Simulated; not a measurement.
# HOs2Cl6, a composed functional: a self-consistent calculation at fixed positions

Program: an electronic-structure code (development build), plane waves with its own PAW datasets. The cell is a known structure type with other elements put in, at an estimated volume. It was generated, and needn't be a real material.

## Input

Lengths are in Å, energies in eV and positions fractional. Keys for the starting density, mixing and convergence are left out.

```yaml
crystal:
  lattice:
    - [6.41088678, 0.0, 0.0]
    - [-3.20544339, 5.55199629, 0.0]
    - [-3.20544339, 1.85066577, 5.43920339]
  atoms:
    - { symbol: H, position: [0.5, 0.5, 0.5001] }
    - { symbol: Os, position: [0.7657, 0.2343, 0.297] }
    - { symbol: Os, position: [0.2343, 0.7657, 0.703] }
    - { symbol: Cl, position: [0.37217, 0.26833, 0.25641] }
    - { symbol: Cl, position: [0.73167, 0.84743, 0.25641] }
    - { symbol: Cl, position: [0.15257, 0.62783, 0.25641] }
    - { symbol: Cl, position: [0.62783, 0.73167, 0.74359] }
    - { symbol: Cl, position: [0.26833, 0.15257, 0.74359] }
    - { symbol: Cl, position: [0.84743, 0.37217, 0.74359] }
kpoints:
  mp_grid: { grid: [4, 4, 4], shift: [0.0, 0.0, 0.0] }
magnetization:
  spin_polarized: false
scf:
  occupations: { method: fermi_dirac, width: 0.0164 }
  lower_state_search: "off"
hamiltonian:
  pseudopotentials: { kind: paw }
  xc: { exchange: b88, correlation: none }
basis:
  ecutwfc: 420
```

## Result

- Free energy: -28992.0828 eV per cell, -3221.3425 eV per atom (its zero depends on the PAW datasets)
- Energy extrapolated to zero smearing: -28992.0743 eV per cell
- Valence electrons: 75
- k-points at the start of the run: 36
- Spin: not polarised

Electrons near each atom are the smooth valence density's integral over a sphere (radii in Å: H 0.66, Os 1.40, Cl 1.28). The spheres may overlap, only waves up to 11 Å⁻¹ are summed, and the values aren't ionic charges.

| Atom | Electrons |
|---|---|
| H 1 | 0.41 |
| Os 2 | 14.17 |
| Os 3 | 14.17 |
| Cl 4 | 6.10 |
| Cl 5 | 6.10 |
| Cl 6 | 6.10 |
| Cl 7 | 6.10 |
| Cl 8 | 6.10 |
| Cl 9 | 6.10 |

Long-wave Fourier components of the smooth valence density, as its integral over the cell times exp(-iG·r), in electrons:

| h k l | d, Å | Re | Im |
|---|---|---|---|
| 0 0 1 | 5.439 | -9.65 | 0.00 |
| 0 1 0 | 5.256 | -0.83 | 0.00 |
| 1 0 0 | 5.256 | -0.83 | 0.00 |
| 1 -1 -1 | 5.256 | -0.84 | 0.00 |
| 0 1 1 | 4.590 | -17.3 | 0.00 |
| 1 0 -1 | 4.590 | -17.3 | 0.00 |
| 1 -1 0 | 4.590 | -17.3 | 0.00 |
| 0 1 -1 | 3.287 | 14.4 | 0.00 |
| 1 -1 -2 | 3.287 | 14.4 | 0.00 |
| 1 0 1 | 3.287 | 14.4 | 0.00 |
| 1 1 0 | 3.205 | 9.76 | 0.00 |
| 1 -2 -1 | 3.205 | 9.76 | 0.00 |
| 2 -1 -1 | 3.205 | 9.76 | 0.00 |
| 0 1 2 | 2.813 | 8.48 | 0.00 |

This state isn't known to be the ground state.
